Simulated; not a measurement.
# BiNaF6, r2SCAN: a self-consistent calculation at fixed positions

Program: an electronic-structure code (development build), plane waves with its own PAW datasets. The cell is strained, with displaced atoms. It was generated, and needn't be a real material.

## Input

Lengths are in Å, energies in eV and positions fractional. Keys for the starting density, mixing and convergence are left out.

```yaml
crystal:
  lattice:
    - [5.202583, 0.040627, -0.074287]
    - [-2.566108, 4.579778, 0.026371]
    - [-0.09211, -3.07822, 4.87914]
  atoms:
    - { symbol: Bi, position: [0.993849, 0.990878, 0.9935] }
    - { symbol: Na, position: [0.49897, 0.99833, 0.5001] }
    - { symbol: F, position: [0.398077, 0.212538, 0.243326] }
    - { symbol: F, position: [0.021298, 0.424794, 0.245632] }
    - { symbol: F, position: [0.816095, 0.843947, 0.240984] }
    - { symbol: F, position: [0.597051, 0.782528, 0.762198] }
    - { symbol: F, position: [0.97633, 0.569379, 0.761354] }
    - { symbol: F, position: [0.187761, 0.160046, 0.763206] }
kpoints:
  mp_grid: { grid: [4, 5, 4], shift: [0.5, 0.0, 0.0] }
magnetization:
  spin_polarized: false
scf:
  occupations: { method: methfessel_paxton, width: 0.0284 }
  lower_state_search: "off"
hamiltonian:
  pseudopotentials: { kind: paw }
  xc: r2scan
basis:
  ecutwfc: 500
```

## Result

- Free energy: -18758.9155 eV per cell, -2344.8644 eV per atom (its zero depends on the PAW datasets)
- Energy extrapolated to zero smearing: -18758.9155 eV per cell
- Valence electrons: 66
- k-points at the start of the run: 40
- Spin: not polarised

Electrons near each atom are the smooth valence density's integral over a sphere (radii in Å: Bi 1.40, Na 1.40, F 0.96). The spheres may overlap, only waves up to 11 Å⁻¹ are summed, and the values aren't ionic charges.

| Atom | Electrons |
|---|---|
| Bi 1 | 13.64 |
| Na 2 | 8.20 |
| F 3 | 6.76 |
| F 4 | 6.73 |
| F 5 | 6.74 |
| F 6 | 6.78 |
| F 7 | 6.75 |
| F 8 | 6.74 |

Long-wave Fourier components of the smooth valence density, as the integral over the cell of the density times exp(-iG·r), in electrons:

| h k l | d, Å | Re | Im |
|---|---|---|---|
| 0 0 1 | 4.870 | 5.53 | 0.36 |
| 0 1 -1 | 4.393 | 10.2 | 0.69 |
| 1 -1 0 | 4.326 | 9.71 | -0.05 |
| 1 0 0 | 4.318 | 9.99 | 0.21 |
| 1 0 -1 | 3.914 | 14.8 | 0.31 |
| 0 1 0 | 3.885 | 15.1 | 0.36 |
| 1 -1 1 | 3.792 | 15.0 | 0.12 |
| 1 -1 -1 | 2.867 | 16.4 | -0.38 |
| 0 1 -2 | 2.867 | 15.8 | 0.36 |
| 1 0 1 | 2.813 | 16.0 | 0.39 |
| 1 1 -1 | 2.659 | -0.29 | 0.37 |
| 1 -2 1 | 2.624 | 0.05 | 0.03 |
| 2 -1 0 | 2.600 | -0.89 | 0.01 |
| 1 0 -2 | 2.491 | -5.92 | -0.46 |

This state isn't known to be the ground state.
